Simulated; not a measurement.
# ScBa2OsO6, r2SCAN: a self-consistent calculation at fixed positions

Program: an electronic-structure code (development build), plane waves with its own PAW datasets. The cell is a slab in vacuum. It was generated, and needn't be a real material.

## Input

Lengths are in Å, energies in eV and positions fractional. Keys for the starting density, mixing and convergence are left out.

```yaml
crystal:
  lattice:
    - [5.834911, 0.0, 0.0]
    - [2.857524, -5.046581, 0.0]
    - [0.0, 0.0, 13.019406]
  atoms:
    - { symbol: Sc, position: [0.675751, 0.702445, 0.22503] }
    - { symbol: Ba, position: [0.34301, 0.35912, 0.123566] }
    - { symbol: Ba, position: [0.023859, 0.070095, 0.313672] }
    - { symbol: Os, position: [0.073406, 0.96908, 0.044321] }
    - { symbol: O, position: [0.318351, 0.93724, 0.137784] }
    - { symbol: O, position: [0.912465, 0.334686, 0.132079] }
    - { symbol: O, position: [0.076572, 0.510663, 0.303513] }
    - { symbol: O, position: [0.547442, 0.068322, 0.335892] }
    - { symbol: O, position: [0.529204, 0.517822, 0.33676] }
    - { symbol: O, position: [0.904215, 0.856717, 0.113012] }
kpoints:
  mp_grid: { grid: [4, 4, 1], shift: [0.5, 0.5, 0.0] }
magnetization:
  spin_polarized: false
scf:
  occupations: { method: gaussian, width: 0.0266 }
  lower_state_search: "off"
hamiltonian:
  pseudopotentials: { kind: paw }
  xc: r2scan
basis:
  ecutwfc: 500
```

## Result

- Free energy: -28875.1110 eV per cell, -2887.5111 eV per atom (its zero depends on the PAW datasets)
- Energy extrapolated to zero smearing: -28875.1092 eV per cell
- Valence electrons: 83
- k-points at the start of the run: 8
- Spin: not polarised

Electrons near each atom are the smooth valence density's integral over a sphere (radii in Å: Sc 1.40, Ba 1.40, Os 1.40, O 0.95). The spheres may overlap, only waves up to 11 Å⁻¹ are summed, and the values aren't ionic charges.

| Atom | Electrons |
|---|---|
| Sc 1 | 9.51 |
| Ba 2 | 7.40 |
| Ba 3 | 7.35 |
| Os 4 | 15.62 |
| O 5 | 5.81 |
| O 6 | 5.61 |
| O 7 | 5.46 |
| O 8 | 5.37 |
| O 9 | 5.40 |
| O 10 | 5.85 |

Long-wave Fourier components of the smooth valence density, as its integral over the cell times exp(-iG·r), in electrons:

| h k l | d, Å | Re | Im |
|---|---|---|---|
| 0 0 1 | 13.019 | 23.5 | -58.3 |
| 0 0 2 | 6.510 | -12.9 | -15.4 |
| 1 0 0 | 5.077 | 11.4 | -3.31 |
| 0 1 0 | 5.047 | 11.0 | 3.26 |
| 1 1 0 | 5.026 | 6.24 | -7.36 |
| 1 0 1 | 4.730 | 15.9 | -9.52 |
| 1 0 -1 | 4.730 | 12.8 | -4.14 |
| 0 1 1 | 4.705 | 14.7 | 1.75 |
| 0 1 -1 | 4.705 | 9.85 | 4.90 |
| 1 1 1 | 4.688 | 2.81 | -1.28 |
| 1 1 -1 | 4.688 | 14.3 | -6.51 |
| 0 0 3 | 4.340 | 9.27 | -12.0 |
| 1 0 2 | 4.004 | 5.63 | -18.7 |
| 1 0 -2 | 4.004 | 13.7 | 1.73 |

This state isn't known to be the ground state.
